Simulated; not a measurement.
# NCPH6, r2SCAN: a self-consistent calculation at fixed positions

Program: an electronic-structure code (development build), plane waves with its own PAW datasets. The system is an isolated atom, molecule or cluster in a periodic box.

## Input

Lengths are in Å, energies in eV and positions fractional. Keys for the starting density, mixing and convergence are left out.

```yaml
crystal:
  lattice:
    - [10.211992, 0.0, 0.0]
    - [0.0, 10.391698, 0.0]
    - [0.0, 0.0, 10.769075]
  atoms:
    - { symbol: "N", position: [0.395681233, 0.428310088, 0.539094014] }
    - { symbol: C, position: [0.453047262, 0.556704903, 0.561680444] }
    - { symbol: P, position: [0.599280517, 0.585991248, 0.45970764] }
    - { symbol: H, position: [0.465334723, 0.365456315, 0.54228226] }
    - { symbol: H, position: [0.371887425, 0.425576628, 0.441096551] }
    - { symbol: H, position: [0.383186316, 0.634543685, 0.543348159] }
    - { symbol: H, position: [0.487827266, 0.562099754, 0.647350243] }
    - { symbol: H, position: [0.628112575, 0.464742789, 0.444797254] }
    - { symbol: H, position: [0.526974282, 0.59902928, 0.352649757] }
kpoints:
  mp_grid: { grid: [1, 1, 1], shift: [0.0, 0.0, 0.0] }
magnetization:
  spin_polarized: false
scf:
  occupations: { method: fermi_dirac }
  lower_state_search: "off"
hamiltonian:
  pseudopotentials: { kind: paw }
  xc: r2scan
basis:
  ecutwfc: 500
```

## Result

- Free energy: -1491.2311 eV per cell, -165.6923 eV per atom (its zero depends on the PAW datasets)
- Energy extrapolated to zero smearing: -1491.2311 eV per cell
- Valence electrons: 20
- k-points at the start of the run: 1
- Spin: not polarised

Electrons near each atom are the smooth valence density's integral over a sphere (radii in Å: N 1.02, C 1.06, P 1.39, H 0.66). The spheres may overlap, only waves up to 11 Å⁻¹ are summed, and the values aren't ionic charges.

| Atom | Electrons |
|---|---|
| N 1 | 5.45 |
| C 2 | 4.68 |
| P 3 | 5.28 |
| H 4 | 1.08 |
| H 5 | 0.86 |
| H 6 | 0.87 |
| H 7 | 1.03 |
| H 8 | 0.85 |
| H 9 | 0.78 |

Long-wave Fourier components of the smooth valence density, as its integral over the cell times exp(-iG·r), in electrons:

| h k l | d, Å | Re | Im |
|---|---|---|---|
| 0 0 1 | 10.769 | -17.6 | 1.38 |
| 0 1 0 | 10.392 | -16.6 | 1.91 |
| 1 0 0 | 10.212 | -15.9 | -2.14 |
| 0 1 1 | 7.478 | 15.1 | -2.61 |
| 0 1 -1 | 7.478 | 14.0 | -0.05 |
| 1 0 1 | 7.410 | 16.2 | 0.73 |
| 1 0 -1 | 7.410 | 11.7 | 3.41 |
| 1 1 0 | 7.284 | 11.0 | 0.25 |
| 1 -1 0 | 7.284 | 15.5 | 3.62 |
| 1 1 1 | 6.033 | -11.8 | 0.84 |
| 1 1 -1 | 6.033 | -7.30 | -2.24 |
| 1 -1 1 | 6.033 | -15.1 | -2.07 |
| 1 -1 -1 | 6.033 | -12.2 | -3.94 |
| 0 0 2 | 5.385 | 11.9 | -2.54 |

This state isn't known to be the ground state.
